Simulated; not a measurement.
# Fe2C2O6, PBE: a self-consistent calculation at fixed positions

Program: an electronic-structure code (development build), plane waves with its own PAW datasets. The cell is disordered. It was generated, and needn't be a real material.

## Input

Lengths are in Å, energies in eV and positions fractional. Keys for the starting density, mixing and convergence are left out.

```yaml
crystal:
  lattice:
    - [4.110907, -0.888795, 0.151385]
    - [-0.112165, 3.914767, 0.820034]
    - [0.393687, 0.374104, 5.009915]
  atoms:
    - { symbol: Fe, position: [0.245079, 0.549131, 0.516033] }
    - { symbol: Fe, position: [0.571842, 0.996831, 0.023314] }
    - { symbol: C, position: [0.092671, 0.580628, 0.996874] }
    - { symbol: C, position: [0.073382, 0.077828, 0.146202] }
    - { symbol: O, position: [0.216764, 0.979486, 0.697811] }
    - { symbol: O, position: [0.827579, 0.001465, 0.624416] }
    - { symbol: O, position: [0.791538, 0.550114, 0.768422] }
    - { symbol: O, position: [0.637915, 0.262278, 0.398542] }
    - { symbol: O, position: [0.786451, 0.71549, 0.414681] }
    - { symbol: O, position: [0.423648, 0.423262, 0.143055] }
kpoints:
  mp_grid: { grid: [5, 5, 4], shift: [0.0, 0.5, 0.0] }
magnetization:
  spin_polarized: false
scf:
  occupations: { method: fermi_dirac }
  lower_state_search: "off"
hamiltonian:
  pseudopotentials: { kind: paw }
  xc: pbe
basis:
  ecutwfc: 420
```

## Result

- Free energy: -12833.5894 eV per cell, -1283.3589 eV per atom (its zero depends on the PAW datasets)
- Energy extrapolated to zero smearing: -12833.4045 eV per cell
- Valence electrons: 76
- k-points at the start of the run: 51
- Spin: not polarised

Electrons near each atom are the smooth valence density's integral over a sphere (radii in Å: Fe 1.40, C 1.06, O 0.95). The spheres may overlap, only waves up to 11 Å⁻¹ are summed, and the values aren't ionic charges.

| Atom | Electrons |
|---|---|
| Fe 1 | 15.52 |
| Fe 2 | 15.71 |
| C 3 | 3.45 |
| C 4 | 3.44 |
| O 5 | 5.53 |
| O 6 | 5.53 |
| O 7 | 5.57 |
| O 8 | 5.49 |
| O 9 | 5.54 |
| O 10 | 5.61 |

Long-wave Fourier components of the smooth valence density, as its integral over the cell times exp(-iG·r), in electrons:

| h k l | d, Å | Re | Im |
|---|---|---|---|
| 0 0 1 | 4.776 | -5.25 | 0.93 |
| 1 0 0 | 4.040 | -8.31 | 0.47 |
| 0 1 0 | 3.711 | 0.00 | 3.79 |
| 0 1 1 | 3.492 | 10.9 | -2.03 |
| 1 0 1 | 3.379 | -9.53 | 14.3 |
| 1 -1 0 | 3.184 | -6.58 | 6.54 |
| 1 0 -1 | 2.855 | -10.6 | -1.07 |
| 1 -1 -1 | 2.822 | -8.94 | -1.08 |
| 0 1 -1 | 2.574 | 18.1 | -5.95 |
| 1 -1 1 | 2.505 | -3.58 | -4.57 |
| 1 1 1 | 2.492 | -5.34 | -6.66 |
| 1 1 0 | 2.432 | -3.69 | 15.5 |
| 0 0 2 | 2.388 | 15.7 | -8.14 |
| 0 1 2 | 2.363 | -1.93 | -3.11 |

This state isn't known to be the ground state.
